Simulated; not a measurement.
# Ti4Cr4N4, r2SCAN: a self-consistent calculation at fixed positions

Program: an electronic-structure code (development build), plane waves with its own PAW datasets. The cell is a known structure type with other elements put in, then strained and with its atoms displaced. It was generated, and needn't be a real material.

## Input

Lengths are in Å, energies in eV and positions fractional. Keys for the starting density, mixing and convergence are left out.

```yaml
crystal:
  lattice:
    - [4.279006, 0.043989, 0.012398]
    - [0.043989, 4.305007, -0.063696]
    - [0.021304, -0.109457, 7.454753]
  atoms:
    - { symbol: Ti, position: [0.006609, 0.494905, 0.671666] }
    - { symbol: Ti, position: [0.521424, 0.008572, 0.666484] }
    - { symbol: Ti, position: [0.997985, 0.990063, 0.323784] }
    - { symbol: Ti, position: [0.487695, 0.504056, 0.326158] }
    - { symbol: Cr, position: [0.978738, 0.985969, 0.923152] }
    - { symbol: Cr, position: [0.479613, 0.481037, 0.919508] }
    - { symbol: Cr, position: [0.984597, 0.503458, 0.086602] }
    - { symbol: Cr, position: [0.501751, 0.986224, 0.093556] }
    - { symbol: "N", position: [0.995632, 0.021786, 0.624197] }
    - { symbol: "N", position: [0.491119, 0.505177, 0.62387] }
    - { symbol: "N", position: [0.991833, 0.495028, 0.371498] }
    - { symbol: "N", position: [0.484366, 0.997004, 0.356631] }
kpoints:
  mp_grid: { grid: [4, 4, 3], shift: [0.5, 0.5, 0.5] }
magnetization:
  spin_polarized: false
scf:
  occupations: { method: fermi_dirac }
  lower_state_search: "off"
hamiltonian:
  pseudopotentials: { kind: paw }
  xc: r2scan
basis:
  ecutwfc: 500
```

## Result

- Free energy: -25099.5531 eV per cell, -2091.6294 eV per atom (its zero depends on the PAW datasets)
- Energy extrapolated to zero smearing: -25099.4500 eV per cell
- Valence electrons: 124
- k-points at the start of the run: 24
- Spin: not polarised

Electrons near each atom are the smooth valence density's integral over a sphere (radii in Å: Ti 1.40, Cr 1.40, N 1.02). The spheres may overlap, only waves up to 11 Å⁻¹ are summed, and the values aren't ionic charges.

| Atom | Electrons |
|---|---|
| Ti 1 | 11.19 |
| Ti 2 | 11.15 |
| Ti 3 | 11.23 |
| Ti 4 | 11.22 |
| Cr 5 | 13.61 |
| Cr 6 | 13.60 |
| Cr 7 | 13.71 |
| Cr 8 | 13.85 |
| N 9 | 4.95 |
| N 10 | 4.94 |
| N 11 | 4.96 |
| N 12 | 5.02 |

Long-wave Fourier components of the smooth valence density, as its integral over the cell times exp(-iG·r), in electrons:

| h k l | d, Å | Re | Im |
|---|---|---|---|
| 0 0 1 | 7.452 | 11.6 | -2.47 |
| 0 1 0 | 4.303 | -0.07 | 0.41 |
| 1 0 0 | 4.278 | 0.07 | 1.23 |
| 0 1 -1 | 3.775 | -2.34 | 2.09 |
| 0 0 2 | 3.726 | 1.18 | -2.30 |
| 1 0 1 | 3.720 | -0.32 | 1.64 |
| 1 0 -1 | 3.700 | 0.98 | 0.54 |
| 0 1 1 | 3.679 | 2.44 | 0.04 |
| 1 1 0 | 3.066 | -0.34 | 4.42 |
| 1 -1 0 | 3.003 | 0.06 | 2.38 |
| 0 1 -2 | 2.859 | -0.62 | 1.14 |
| 1 1 -1 | 2.852 | 3.71 | -0.85 |
| 1 1 1 | 2.819 | -3.11 | 5.11 |
| 1 0 2 | 2.818 | 2.89 | 0.84 |

This state isn't known to be the ground state.
